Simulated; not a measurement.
# Si2S2Hf2, PBE: a self-consistent calculation at fixed positions

Program: an electronic-structure code (development build), plane waves with its own PAW datasets. The cell is disordered. It was generated, and needn't be a real material.

## Input

Lengths are in Å, energies in eV and positions fractional. Keys for the starting density, mixing and convergence are left out.

```yaml
crystal:
  lattice:
    - [4.707035, 0.185249, 0.465148]
    - [-1.076056, 5.216739, 0.992477]
    - [0.280062, 0.504178, 4.311239]
  atoms:
    - { symbol: Si, position: [0.944542, 0.438032, 0.082594] }
    - { symbol: Si, position: [0.696834, 0.98623, 0.936708] }
    - { symbol: S, position: [0.134434, 0.091774, 0.014216] }
    - { symbol: S, position: [0.390453, 0.601437, 0.130054] }
    - { symbol: Hf, position: [0.733228, 0.64141, 0.552115] }
    - { symbol: Hf, position: [0.438423, 0.122633, 0.443844] }
kpoints:
  mp_grid: { grid: [4, 4, 5], shift: [0.5, 0.0, 0.0] }
magnetization:
  spin_polarized: false
scf:
  occupations: { method: methfessel_paxton, width: 0.0124 }
  lower_state_search: "off"
hamiltonian:
  pseudopotentials: { kind: paw }
  xc: pbe
basis:
  ecutwfc: 420
```

## Result

- Free energy: -34518.5490 eV per cell, -5753.0915 eV per atom (its zero depends on the PAW datasets)
- Energy extrapolated to zero smearing: -34518.5490 eV per cell
- Valence electrons: 72
- k-points at the start of the run: 40
- Spin: not polarised

Electrons near each atom are the smooth valence density's integral over a sphere (radii in Å: Si 1.40, S 1.32, Hf 1.40). The spheres may overlap, only waves up to 11 Å⁻¹ are summed, and the values aren't ionic charges.

| Atom | Electrons |
|---|---|
| Si 1 | 3.73 |
| Si 2 | 3.87 |
| S 3 | 5.69 |
| S 4 | 5.68 |
| Hf 5 | 24.03 |
| Hf 6 | 24.17 |

Long-wave Fourier components of the smooth valence density, as the integral over the cell of the density times exp(-iG·r), in electrons:

| h k l | d, Å | Re | Im |
|---|---|---|---|
| 0 1 0 | 5.097 | 2.25 | 1.20 |
| 1 0 0 | 4.575 | -21.2 | 10.6 |
| 0 0 1 | 4.076 | -28.6 | -3.80 |
| 0 1 1 | 3.815 | -9.11 | -8.14 |
| 1 -1 0 | 3.801 | 10.6 | -24.7 |
| 1 0 1 | 3.435 | 9.09 | -6.90 |
| 1 1 0 | 3.111 | -27.3 | -8.15 |
| 1 1 1 | 3.010 | 33.1 | 3.12 |
| 1 -1 -1 | 2.855 | -4.25 | 18.2 |
| 0 1 -1 | 2.788 | 6.93 | 3.81 |
| 1 0 -1 | 2.761 | 25.4 | -16.9 |
| 1 -1 1 | 2.710 | -6.16 | 30.0 |
| 0 2 0 | 2.549 | -0.30 | -33.4 |
| 0 2 1 | 2.546 | 2.83 | 24.4 |

This state isn't known to be the ground state.
